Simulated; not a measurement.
# Sb5O10, r2SCAN: a self-consistent calculation at fixed positions

Program: an electronic-structure code (development build), plane waves with its own PAW datasets. The cell is a slab in vacuum. It was generated, and needn't be a real material.

## Input

Lengths are in Å, energies in eV and positions fractional. Keys for the starting density, mixing and convergence are left out.

```yaml
crystal:
  lattice:
    - [9.291114, 0.0, 0.0]
    - [-0.928062, -3.989972, 0.0]
    - [0.0, 0.0, 19.657048]
  atoms:
    - { symbol: Sb, position: [0.672559, 0.270711, 0.059635] }
    - { symbol: Sb, position: [0.301008, 0.577535, 0.12722] }
    - { symbol: Sb, position: [0.93951, 0.894409, 0.198926] }
    - { symbol: Sb, position: [0.567032, 0.190198, 0.262439] }
    - { symbol: Sb, position: [0.19033, 0.495711, 0.336334] }
    - { symbol: O, position: [0.199185, 0.53816, 0.008352] }
    - { symbol: O, position: [0.836753, 0.83416, 0.077987] }
    - { symbol: O, position: [0.461323, 0.161331, 0.149019] }
    - { symbol: O, position: [0.081393, 0.464653, 0.215035] }
    - { symbol: O, position: [0.720918, 0.789811, 0.282481] }
    - { symbol: O, position: [0.515053, 0.688112, 0.043872] }
    - { symbol: O, position: [0.153022, 0.016446, 0.108961] }
    - { symbol: O, position: [0.778861, 0.29053, 0.180015] }
    - { symbol: O, position: [0.406556, 0.619179, 0.249783] }
    - { symbol: O, position: [0.040408, 0.938177, 0.31996] }
kpoints:
  mp_grid: { grid: [2, 5, 1], shift: [0.5, 0.0, 0.0] }
magnetization:
  spin_polarized: false
scf:
  occupations: { method: fermi_dirac }
  lower_state_search: "off"
hamiltonian:
  pseudopotentials: { kind: paw }
  xc: r2scan
basis:
  ecutwfc: 500
```

## Result

- Free energy: -38154.3425 eV per cell, -2543.6228 eV per atom (its zero depends on the PAW datasets)
- Energy extrapolated to zero smearing: -38154.0938 eV per cell
- Valence electrons: 135
- k-points at the start of the run: 5
- Spin: not polarised

Electrons near each atom are the smooth valence density's integral over a sphere (radii in Å: Sb 1.40, O 0.95). The spheres may overlap, only waves up to 11 Å⁻¹ are summed, and the values aren't ionic charges.

| Atom | Electrons |
|---|---|
| Sb 1 | 12.46 |
| Sb 2 | 12.43 |
| Sb 3 | 12.45 |
| Sb 4 | 12.55 |
| Sb 5 | 12.55 |
| O 6 | 5.17 |
| O 7 | 5.37 |
| O 8 | 5.46 |
| O 9 | 5.46 |
| O 10 | 5.41 |
| O 11 | 5.38 |
| O 12 | 5.35 |
| O 13 | 5.45 |
| O 14 | 5.45 |
| O 15 | 5.40 |

Long-wave Fourier components of the smooth valence density, as its integral over the cell times exp(-iG·r), in electrons:

| h k l | d, Å | Re | Im |
|---|---|---|---|
| 0 0 1 | 19.657 | 45.3 | -98.9 |
| 0 0 2 | 9.829 | -32.2 | -37.3 |
| 1 0 0 | 9.050 | -2.80 | -5.16 |
| 1 0 1 | 8.220 | -12.6 | 4.62 |
| 1 0 -1 | 8.220 | -5.34 | 6.84 |
| 1 0 2 | 6.657 | 1.60 | 7.06 |
| 1 0 -2 | 6.657 | -14.5 | -6.48 |
| 0 0 3 | 6.552 | 3.35 | -0.94 |
| 1 0 3 | 5.307 | -10.6 | -0.73 |
| 1 0 -3 | 5.307 | 2.05 | -6.30 |
| 0 0 4 | 4.914 | 3.92 | -22.9 |
| 2 0 0 | 4.525 | -6.93 | -15.0 |
| 2 0 1 | 4.410 | -15.6 | 0.51 |
| 2 0 -1 | 4.410 | -0.67 | 3.62 |

This state isn't known to be the ground state.
